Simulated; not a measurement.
# Sr4Tl4C6, r2SCAN: a self-consistent calculation at fixed positions

Program: an electronic-structure code (development build), plane waves with its own PAW datasets. The cell is a slab in vacuum. It was generated, and needn't be a real material.

## Input

Lengths are in Å, energies in eV and positions fractional. Keys for the starting density, mixing and convergence are left out.

```yaml
crystal:
  lattice:
    - [8.197874, 0.0, 0.0]
    - [-1.629422, 9.454476, 0.0]
    - [0.0, 0.0, 11.572749]
  atoms:
    - { symbol: Sr, position: [0.826498, 0.357813, 0.105102] }
    - { symbol: Sr, position: [0.028966, 0.71962, 0.276424] }
    - { symbol: Sr, position: [0.684269, 0.981055, 0.153198] }
    - { symbol: Sr, position: [0.178038, 0.09031, 0.228471] }
    - { symbol: Tl, position: [0.756979, 0.691822, 0.032605] }
    - { symbol: Tl, position: [0.231936, 0.311012, 0.006968] }
    - { symbol: Tl, position: [0.425174, 0.684159, 0.160173] }
    - { symbol: Tl, position: [0.449015, 0.393917, 0.21834] }
    - { symbol: C, position: [0.013686, 0.888481, 0.044123] }
    - { symbol: C, position: [0.852552, 0.191837, 0.345801] }
    - { symbol: C, position: [0.482668, 0.217843, 0.075253] }
    - { symbol: C, position: [0.382249, 0.858328, 0.318891] }
    - { symbol: C, position: [0.173284, 0.485161, 0.15482] }
    - { symbol: C, position: [0.678589, 0.583112, 0.234918] }
kpoints:
  mp_grid: { grid: [3, 2, 1], shift: [0.0, 0.5, 0.0] }
magnetization:
  spin_polarized: false
scf:
  occupations: { method: cold, width: 0.1024 }
  lower_state_search: "off"
hamiltonian:
  pseudopotentials: { kind: paw }
  xc: r2scan
basis:
  ecutwfc: 500
```

## Result

- Free energy: -61535.3339 eV per cell, -4395.3810 eV per atom (its zero depends on the PAW datasets)
- Energy extrapolated to zero smearing: -61535.3309 eV per cell
- Valence electrons: 116
- k-points at the start of the run: 3
- Spin: not polarised

Electrons near each atom are the smooth valence density's integral over a sphere (radii in Å: Sr 1.40, Tl 1.40, C 1.06). The spheres may overlap, only waves up to 11 Å⁻¹ are summed, and the values aren't ionic charges.

| Atom | Electrons |
|---|---|
| Sr 1 | 7.97 |
| Sr 2 | 7.95 |
| Sr 3 | 7.95 |
| Sr 4 | 7.95 |
| Tl 5 | 11.28 |
| Tl 6 | 11.26 |
| Tl 7 | 11.31 |
| Tl 8 | 11.36 |
| C 9 | 3.09 |
| C 10 | 3.01 |
| C 11 | 3.25 |
| C 12 | 3.11 |
| C 13 | 3.24 |
| C 14 | 3.26 |

Long-wave Fourier components of the smooth valence density, as its integral over the cell times exp(-iG·r), in electrons:

| h k l | d, Å | Re | Im |
|---|---|---|---|
| 0 0 1 | 11.573 | 51.8 | -73.9 |
| 0 1 0 | 9.454 | -13.5 | 1.41 |
| 1 0 0 | 8.079 | -7.58 | -2.98 |
| 0 1 1 | 7.322 | -7.01 | 4.40 |
| 0 1 -1 | 7.322 | -15.8 | -9.31 |
| 1 -1 0 | 6.732 | 21.9 | 1.36 |
| 1 0 1 | 6.624 | -7.76 | 11.8 |
| 1 0 -1 | 6.624 | -0.72 | -6.84 |
| 1 -1 1 | 5.819 | 19.6 | -3.19 |
| 1 -1 -1 | 5.819 | 18.9 | 9.76 |
| 0 0 2 | 5.786 | -12.6 | -36.1 |
| 1 1 0 | 5.684 | -4.59 | 1.47 |
| 1 1 1 | 5.102 | -14.8 | -6.65 |
| 1 1 -1 | 5.102 | -15.6 | 11.3 |

This state isn't known to be the ground state.
